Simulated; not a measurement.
# Nb2C, PBE: a self-consistent calculation at fixed positions

Program: an electronic-structure code (development build), plane waves with its own PAW datasets. The cell is a crystal's, with a point defect. It was generated, and needn't be a real material.

## Input

Lengths are in Å, energies in eV and positions fractional. Keys for the starting density, mixing and convergence are left out.

```yaml
crystal:
  lattice:
    - [-2.224726, -0.019206, 2.233649]
    - [2.25595, 0.033589, 2.264873]
    - [0.052796, 4.4989, 0.014383]
  atoms:
    - { symbol: Nb, position: [0.049748, 0.95775, 0.986555] }
    - { symbol: Nb, position: [0.501296, 0.513824, 0.523856] }
    - { symbol: C, position: [0.999821, 0.034002, 0.481142] }
kpoints:
  mp_grid: { grid: [6, 6, 4], shift: [0.0, 0.5, 0.0] }
magnetization:
  spin_polarized: false
scf:
  occupations: { method: fermi_dirac }
  lower_state_search: "off"
hamiltonian:
  pseudopotentials: { kind: paw }
  xc: pbe
basis:
  ecutwfc: 420
```

## Result

- Free energy: -9356.0855 eV per cell, -3118.6952 eV per atom (its zero depends on the PAW datasets)
- Energy extrapolated to zero smearing: -9356.0530 eV per cell
- Valence electrons: 30
- k-points at the start of the run: 72
- Spin: not polarised

Electrons near each atom are the smooth valence density's integral over a sphere (radii in Å: Nb 1.40, C 1.06). The spheres may overlap, only waves up to 11 Å⁻¹ are summed, and the values aren't ionic charges.

| Atom | Electrons |
|---|---|
| Nb 1 | 11.29 |
| Nb 2 | 11.47 |
| C 3 | 3.93 |

Long-wave Fourier components of the smooth valence density, as its integral over the cell times exp(-iG·r), in electrons:

| h k l | d, Å | Re | Im |
|---|---|---|---|
| 0 0 1 | 4.498 | -3.04 | 1.87 |
| 0 1 0 | 3.196 | 2.23 | 2.00 |
| 1 0 0 | 3.152 | 2.11 | -2.14 |
| 0 1 1 | 2.632 | 8.90 | 0.81 |
| 1 0 -1 | 2.596 | 8.74 | -1.13 |
| 0 1 -1 | 2.580 | 9.19 | 2.03 |
| 1 0 1 | 2.567 | 8.90 | -2.37 |
| 1 1 0 | 2.249 | 10.6 | -0.99 |
| 0 0 2 | 2.249 | 10.3 | -0.16 |
| 1 -1 0 | 2.240 | 9.82 | -1.74 |
| 1 -1 -1 | 2.024 | -1.88 | -3.26 |
| 1 1 1 | 2.017 | -1.10 | 1.14 |
| 1 1 -1 | 2.007 | -1.15 | -0.27 |
| 1 -1 1 | 1.986 | -1.52 | -1.87 |

This state isn't known to be the ground state.
